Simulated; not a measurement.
# LuFe2, a composed functional: a self-consistent calculation at fixed positions

Program: an electronic-structure code (development build), plane waves with its own PAW datasets. The cell is a known structure type with other elements put in, then strained and with its atoms displaced. It was generated, and needn't be a real material.

## Input

Lengths are in Å, energies in eV and positions fractional. Keys for the starting density, mixing and convergence are left out.

```yaml
crystal:
  lattice:
    - [-0.00495, 3.09174, 0.008785]
    - [3.035312, -0.00495, 0.018614]
    - [1.482233, 1.527845, -5.45734]
  atoms:
    - { symbol: Lu, position: [0.993639, 0.001797, 0.006624] }
    - { symbol: Fe, position: [0.338764, 0.347074, 0.328879] }
    - { symbol: Fe, position: [0.654118, 0.676129, 0.665679] }
kpoints:
  mp_grid: { grid: [4, 4, 2], shift: [0, 0, 0] }
magnetization:
  spin_polarized: false
scf:
  occupations: { method: cold, width: 0.0593 }
hamiltonian:
  pseudopotentials: { kind: paw }
  xc:
    exchange: pbe
    correlation: pbe
    exx: { coeff: 0.165, omega: 0.221 }
basis:
  ecutwfc: 420
```

## Result

The hybrid ran on the mesh above. Its free energy and density were then corrected to a 6×6×4 mesh, by adding the change that a PBE run showed between the two meshes.

- Free energy: -23686.7666 eV per cell, -7895.5889 eV per atom (its zero depends on the PAW datasets)
- Valence electrons: 57
- k-points at the start of the run: 20
- Spin: not polarised

Electrons near each atom are the smooth valence density's integral over a sphere (radii in Å: Lu 1.40, Fe 1.40). The spheres may overlap, only waves up to 11 Å⁻¹ are summed, and the values aren't ionic charges.

| Atom | Electrons |
|---|---|
| Lu 1 | 23.11 |
| Fe 2 | 15.42 |
| Fe 3 | 15.35 |

Long-wave Fourier components of the smooth valence density, as the integral over the cell of the density times exp(-iG·r), in electrons:

| h k l | d, Å | Re | Im |
|---|---|---|---|
| 0 0 1 | 5.471 | 7.84 | -1.16 |
| 1 0 0 | 2.980 | 4.60 | 0.40 |
| 1 0 1 | 2.971 | 6.61 | -0.44 |
| 0 1 0 | 2.934 | 5.43 | 0.65 |
| 0 1 1 | 2.916 | 5.68 | -0.26 |
| 0 0 2 | 2.735 | 4.86 | -1.75 |
| 1 0 -1 | 2.365 | 33.9 | 1.28 |
| 1 0 2 | 2.352 | 33.8 | 0.47 |
| 0 1 -1 | 2.347 | 33.7 | -1.30 |
| 0 1 2 | 2.319 | 33.4 | -2.09 |
| 1 -1 0 | 2.169 | 31.5 | 2.41 |
| 1 1 1 | 2.162 | 31.5 | -0.78 |
| 1 -1 1 | 2.020 | 3.89 | -0.86 |
| 1 1 0 | 2.020 | 5.36 | 0.73 |

This state isn't known to be the ground state. Spin polarisation was switched off, and a magnetic state may lie much lower.
